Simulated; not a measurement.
# Ba4Pt4Si12Na2Cl2, r2SCAN: a self-consistent calculation at fixed positions

Program: an electronic-structure code (development build), plane waves with its own PAW datasets. The cell is a stack of two films. It was generated, and needn't be a real material.

## Input

Lengths are in Å, energies in eV and positions fractional. Keys for the starting density, mixing and convergence are left out.

```yaml
crystal:
  lattice:
    - [4.321764, -0.104181, -0.043482]
    - [-0.124599, 4.896932, 0.140578]
    - [-0.239274, 0.646807, 23.921387]
  atoms:
    - { symbol: Ba, position: [0.688037, 0.082765, 0.032614] }
    - { symbol: Ba, position: [0.19421, 0.568467, 0.229541] }
    - { symbol: Ba, position: [0.699201, 0.086322, 0.42948] }
    - { symbol: Ba, position: [0.173217, 0.568223, 0.629259] }
    - { symbol: Pt, position: [0.663412, 0.089034, 0.170581] }
    - { symbol: Pt, position: [0.166861, 0.581792, 0.37071] }
    - { symbol: Pt, position: [0.701691, 0.088915, 0.569418] }
    - { symbol: Pt, position: [0.189675, 0.593644, 0.769703] }
    - { symbol: Si, position: [0.164128, 0.609158, 0.068708] }
    - { symbol: Si, position: [0.674916, 0.078423, 0.267508] }
    - { symbol: Si, position: [0.173603, 0.586311, 0.468607] }
    - { symbol: Si, position: [0.692174, 0.068025, 0.667727] }
    - { symbol: Si, position: [0.687242, 0.582868, 0.120555] }
    - { symbol: Si, position: [0.177861, 0.069137, 0.33059] }
    - { symbol: Si, position: [0.66362, 0.56317, 0.524873] }
    - { symbol: Si, position: [0.164319, 0.080835, 0.725993] }
    - { symbol: Si, position: [0.185328, 0.090734, 0.123471] }
    - { symbol: Si, position: [0.696656, 0.590917, 0.329922] }
    - { symbol: Si, position: [0.173783, 0.071448, 0.527923] }
    - { symbol: Si, position: [0.662577, 0.584544, 0.725371] }
    - { symbol: Na, position: [0.685463, 0.223031, 0.844765] }
    - { symbol: Na, position: [0.169965, 0.737184, 0.936732] }
    - { symbol: Cl, position: [0.676567, 0.738176, 0.850048] }
    - { symbol: Cl, position: [0.183791, 0.23462, 0.939536] }
kpoints:
  mp_grid: { grid: [4, 4, 1], shift: [0.5, 0.5, 0.5] }
magnetization:
  spin_polarized: false
scf:
  occupations: { method: gaussian, width: 0.0263 }
  lower_state_search: "off"
hamiltonian:
  pseudopotentials: { kind: paw }
  xc: r2scan
total_charge: 2
basis:
  ecutwfc: 500
```

## Result

- Free energy: -86851.9753 eV per cell, -3618.8323 eV per atom (its zero depends on the PAW datasets)
- Energy extrapolated to zero smearing: -86851.9750 eV per cell
- Valence electrons: 190
- k-points at the start of the run: 8
- Spin: not polarised

Electrons near each atom are the smooth valence density's integral over a sphere (radii in Å: Ba 1.40, Pt 1.40, Si 1.40, Na 1.40, Cl 1.28). The spheres may overlap, only waves up to 11 Å⁻¹ are summed, and the values aren't ionic charges.

| Atom | Electrons |
|---|---|
| Ba 1 | 7.43 |
| Ba 2 | 7.42 |
| Ba 3 | 7.45 |
| Ba 4 | 7.44 |
| Pt 5 | 17.19 |
| Pt 6 | 17.29 |
| Pt 7 | 17.25 |
| Pt 8 | 17.00 |
| Si 9 | 3.22 |
| Si 10 | 3.35 |
| Si 11 | 3.37 |
| Si 12 | 3.37 |
| Si 13 | 3.22 |
| Si 14 | 3.18 |
| Si 15 | 3.22 |
| Si 16 | 3.10 |
| Si 17 | 3.38 |
| Si 18 | 3.46 |
| Si 19 | 3.42 |
| Si 20 | 3.33 |
| Na 21 | 8.36 |
| Na 22 | 8.38 |
| Cl 23 | 6.24 |
| Cl 24 | 6.27 |

Long-wave Fourier components of the smooth valence density, as its integral over the cell times exp(-iG·r), in electrons:

| h k l | d, Å | Re | Im |
|---|---|---|---|
| 0 0 1 | 23.890 | -8.42 | 0.69 |
| 0 0 2 | 11.945 | -8.92 | 1.46 |
| 0 0 3 | 7.963 | -13.0 | -0.73 |
| 0 0 4 | 5.973 | -15.2 | -4.54 |
| 0 1 0 | 4.887 | 0.60 | -0.55 |
| 0 1 1 | 4.840 | -1.01 | -9.31 |
| 0 0 5 | 4.778 | 27.1 | 31.6 |
| 0 1 -1 | 4.737 | 10.8 | 8.18 |
| 0 1 2 | 4.613 | 3.46 | -36.3 |
| 0 1 -2 | 4.438 | 36.9 | 16.0 |
| 1 0 0 | 4.317 | 2.39 | 0.81 |
| 0 1 3 | 4.271 | -4.48 | 32.6 |
| 1 0 -1 | 4.262 | -7.64 | -4.64 |
| 1 0 1 | 4.235 | 1.59 | 1.49 |

This state isn't known to be the ground state.
